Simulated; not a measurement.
# ScTi3O, PBE with spin-orbit coupling: a self-consistent calculation at fixed positions

Program: an electronic-structure code (development build), plane waves with its own PAW datasets. The cell is a known structure type with other elements put in, at an estimated volume. It was generated, and needn't be a real material.

## Input

Lengths are in Å, energies in eV and positions fractional. Keys for the starting density, mixing and convergence are left out.

```yaml
crystal:
  lattice:
    - [4.15668468, 0.0, 0.0]
    - [0.0, 4.15668468, 0.0]
    - [0.0, 0.0, 4.15668468]
  atoms:
    - { symbol: Sc, position: [0.0, 0.0, 0.0] }
    - { symbol: Ti, position: [0.0, 0.5, 0.5], spin: 1, spin_axis: [0.0, 0.0, 1.0] }
    - { symbol: Ti, position: [0.5, 0.0, 0.5], spin: 1, spin_axis: [0.0, 0.0, 1.0] }
    - { symbol: Ti, position: [0.5, 0.5, 0.0], spin: 1, spin_axis: [0.0, 0.0, 1.0] }
    - { symbol: O, position: [0.5, 0.5, 0.5] }
kpoints:
  mp_grid: { grid: [4, 4, 4], shift: [0.5, 0.5, 0.5] }
magnetization:
  noncollinear: true
  spin_orbit: true
scf:
  occupations: { method: fermi_dirac }
hamiltonian:
  pseudopotentials: { kind: paw_fr }
  xc: pbe
basis:
  ecutwfc: 420
```

## Result

- Free energy: -10205.0370 eV per cell, -2041.0074 eV per atom (its zero depends on the PAW datasets)
- Energy extrapolated to zero smearing: -10204.9386 eV per cell
- Valence electrons: 53
- k-points at the start of the run: 6
- Spin: spinor wavefunctions, with every site's spin moment under 0.01 μB

Electrons near each atom are the smooth valence density's integral over a sphere (radii in Å: Sc 1.40, Ti 1.40, O 0.95). The spheres may overlap, only waves up to 11 Å⁻¹ are summed, and the values aren't ionic charges.

| Atom | Electrons |
|---|---|
| Sc 1 | 9.83 |
| Ti 2 | 11.22 |
| Ti 3 | 11.22 |
| Ti 4 | 11.22 |
| O 5 | 5.82 |

Long-wave Fourier components of the smooth valence density, as its integral over the cell times exp(-iG·r), in electrons:

| h k l | d, Å | Re | Im |
|---|---|---|---|
| 0 0 1 | 4.157 | -5.99 | 0.00 |
| 0 1 0 | 4.157 | -5.99 | 0.00 |
| 1 0 0 | 4.157 | -5.99 | 0.00 |
| 0 1 1 | 2.939 | 3.31 | 0.00 |
| 0 1 -1 | 2.939 | 3.31 | 0.00 |
| 1 0 1 | 2.939 | 3.31 | 0.00 |
| 1 0 -1 | 2.939 | 3.31 | 0.00 |
| 1 1 0 | 2.939 | 3.31 | 0.00 |
| 1 -1 0 | 2.939 | 3.31 | 0.00 |
| 1 1 1 | 2.400 | 19.2 | 0.00 |
| 1 1 -1 | 2.400 | 19.2 | 0.00 |
| 1 -1 1 | 2.400 | 19.2 | 0.00 |
| 1 -1 -1 | 2.400 | 19.2 | 0.00 |
| 0 0 2 | 2.078 | 22.7 | 0.00 |

This state isn't known to be the ground state.
